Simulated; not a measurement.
# Ti2Na2S4, r2SCAN: a self-consistent calculation at fixed positions

Program: an electronic-structure code (development build), plane waves with its own PAW datasets. The cell matches entry 1538532 of the Crystallography Open Database, at 1.029 times its volume per atom.

## Input

Lengths are in Å, energies in eV and positions fractional. Keys for the starting density, mixing and convergence are left out.

```yaml
crystal:
  lattice:
    - [1.75119522, 1.01104895, 6.92603009]
    - [-1.75119522, 1.01104895, 6.92603009]
    - [0.0, -4.04421599, 13.85206018]
  atoms:
    - { symbol: Ti, position: [0.0, 0.0, 0.0] }
    - { symbol: Ti, position: [0.0, 0.0, 0.5] }
    - { symbol: Na, position: [0.5, 0.5, 0.25] }
    - { symbol: Na, position: [0.5, 0.5, 0.75] }
    - { symbol: S, position: [0.274, 0.274, 0.137] }
    - { symbol: S, position: [0.274, 0.274, 0.637] }
    - { symbol: S, position: [0.726, 0.726, 0.363] }
    - { symbol: S, position: [0.726, 0.726, 0.863] }
kpoints:
  mp_grid: { grid: [6, 6, 3], shift: [0.5, 0.5, 0.0] }
magnetization:
  spin_polarized: true
scf:
  occupations: { method: fermi_dirac }
hamiltonian:
  pseudopotentials: { kind: paw }
  xc: r2scan
basis:
  ecutwfc: 500
```

## Result

- Free energy: -11620.7260 eV per cell, -1452.5907 eV per atom (its zero depends on the PAW datasets)
- Energy extrapolated to zero smearing: -11620.6798 eV per cell
- Valence electrons: 66
- k-points at the start of the run: 33
- Spin: collinear
- Total spin moment of the cell: about 1.9 μB

Electrons near each atom are the smooth valence density's integral over a sphere (radii in Å: Ti 1.40, Na 1.40, S 1.32). The spheres may overlap, only waves up to 11 Å⁻¹ are summed, and the values aren't ionic charges. The spin moments are the program's own, from other spheres that don't overlap.

| Atom | Electrons | Spin moment, μB |
|---|---|---|
| Ti 1 | 11.31 | 0.65 |
| Ti 2 | 11.31 | 0.65 |
| Na 3 | 8.21 | 0.01 |
| Na 4 | 8.21 | 0.01 |
| S 5 | 5.59 | 0.00 |
| S 6 | 5.59 | 0.00 |
| S 7 | 5.59 | 0.00 |
| S 8 | 5.59 | 0.00 |

Long-wave Fourier components of the smooth valence density, as its integral over the cell times exp(-iG·r), in electrons:

| h k l | d, Å | Re | Im |
|---|---|---|---|
| 1 1 2 | 6.926 | 14.0 | 0.00 |
| 2 2 4 | 3.463 | 21.6 | 0.00 |
| 1 0 0 | 3.001 | -0.34 | 0.00 |
| 0 1 0 | 3.001 | -0.34 | 0.00 |
| 0 0 2 | 3.001 | -0.34 | 0.00 |
| 1 0 2 | 2.912 | 17.6 | 0.00 |
| 0 1 2 | 2.912 | 17.6 | 0.00 |
| 1 1 0 | 2.912 | 17.6 | 0.00 |
| 2 1 2 | 2.619 | 32.2 | 0.00 |
| 1 2 2 | 2.619 | 32.2 | 0.00 |
| 1 1 4 | 2.619 | 32.2 | 0.00 |
| 2 1 4 | 2.450 | -4.70 | 0.00 |
| 1 2 4 | 2.450 | -4.70 | 0.00 |
| 2 2 2 | 2.450 | -4.69 | 0.00 |

This state isn't known to be the ground state.
